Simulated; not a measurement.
# ZnNi2Cl6Na, PBE: a self-consistent calculation at fixed positions

Program: an electronic-structure code (development build), plane waves with its own PAW datasets. The cell is a known structure type with other elements put in, at an estimated volume. It was generated, and needn't be a real material.

## Input

Lengths are in Å, energies in eV and positions fractional. Keys for the starting density, mixing and convergence are left out.

```yaml
crystal:
  lattice:
    - [0.0, 4.81384, 4.81384]
    - [4.81384, 0.0, 4.81384]
    - [4.81384, 4.81384, 0.0]
  atoms:
    - { symbol: Zn, position: [0.5, 0.5, 0.5] }
    - { symbol: Ni, position: [0.25, 0.25, 0.25] }
    - { symbol: Ni, position: [0.75, 0.75, 0.75] }
    - { symbol: Cl, position: [0.73859, 0.26141, 0.26141] }
    - { symbol: Cl, position: [0.26141, 0.73859, 0.26141] }
    - { symbol: Cl, position: [0.26141, 0.73859, 0.73859] }
    - { symbol: Cl, position: [0.73859, 0.26141, 0.73859] }
    - { symbol: Cl, position: [0.26141, 0.26141, 0.73859] }
    - { symbol: Cl, position: [0.73859, 0.73859, 0.26141] }
    - { symbol: Na, position: [0.0, 0.0, 0.0] }
kpoints:
  mp_grid: { grid: [3, 3, 3], shift: [0.0, 0.0, 0.0] }
magnetization:
  spin_polarized: false
scf:
  occupations: { method: fermi_dirac }
  lower_state_search: "off"
hamiltonian:
  pseudopotentials: { kind: paw }
  xc: pbe
basis:
  ecutwfc: 420
```

## Result

- Free energy: -22962.3808 eV per cell, -2296.2381 eV per atom (its zero depends on the PAW datasets)
- Energy extrapolated to zero smearing: -22961.9847 eV per cell
- Valence electrons: 99
- k-points at the start of the run: 4
- Spin: not polarised

Electrons near each atom are the smooth valence density's integral over a sphere (radii in Å: Zn 1.40, Ni 1.38, Cl 1.28, Na 1.40). The spheres may overlap, only waves up to 11 Å⁻¹ are summed, and the values aren't ionic charges.

| Atom | Electrons |
|---|---|
| Zn 1 | 11.74 |
| Ni 2 | 16.53 |
| Ni 3 | 16.53 |
| Cl 4 | 6.22 |
| Cl 5 | 6.22 |
| Cl 6 | 6.22 |
| Cl 7 | 6.22 |
| Cl 8 | 6.22 |
| Cl 9 | 6.22 |
| Na 10 | 8.60 |

Long-wave Fourier components of the smooth valence density, as its integral over the cell times exp(-iG·r), in electrons:

| h k l | d, Å | Re | Im |
|---|---|---|---|
| 0 0 1 | 5.559 | -4.99 | 0.00 |
| 0 1 0 | 5.559 | -4.99 | 0.00 |
| 1 0 0 | 5.559 | -4.99 | 0.00 |
| 1 1 1 | 5.559 | -4.99 | 0.00 |
| 0 1 1 | 4.814 | -2.61 | 0.00 |
| 1 0 1 | 4.814 | -2.61 | 0.00 |
| 1 1 0 | 4.814 | -2.61 | 0.00 |
| 1 2 1 | 3.404 | 36.1 | 0.00 |
| 2 1 1 | 3.404 | 36.1 | 0.00 |
| 0 1 -1 | 3.404 | 36.1 | 0.00 |
| 1 0 -1 | 3.404 | 36.1 | 0.00 |
| 1 1 2 | 3.404 | 36.1 | 0.00 |
| 1 -1 0 | 3.404 | 36.1 | 0.00 |
| 0 1 2 | 2.903 | -1.22 | 0.00 |

This state isn't known to be the ground state.
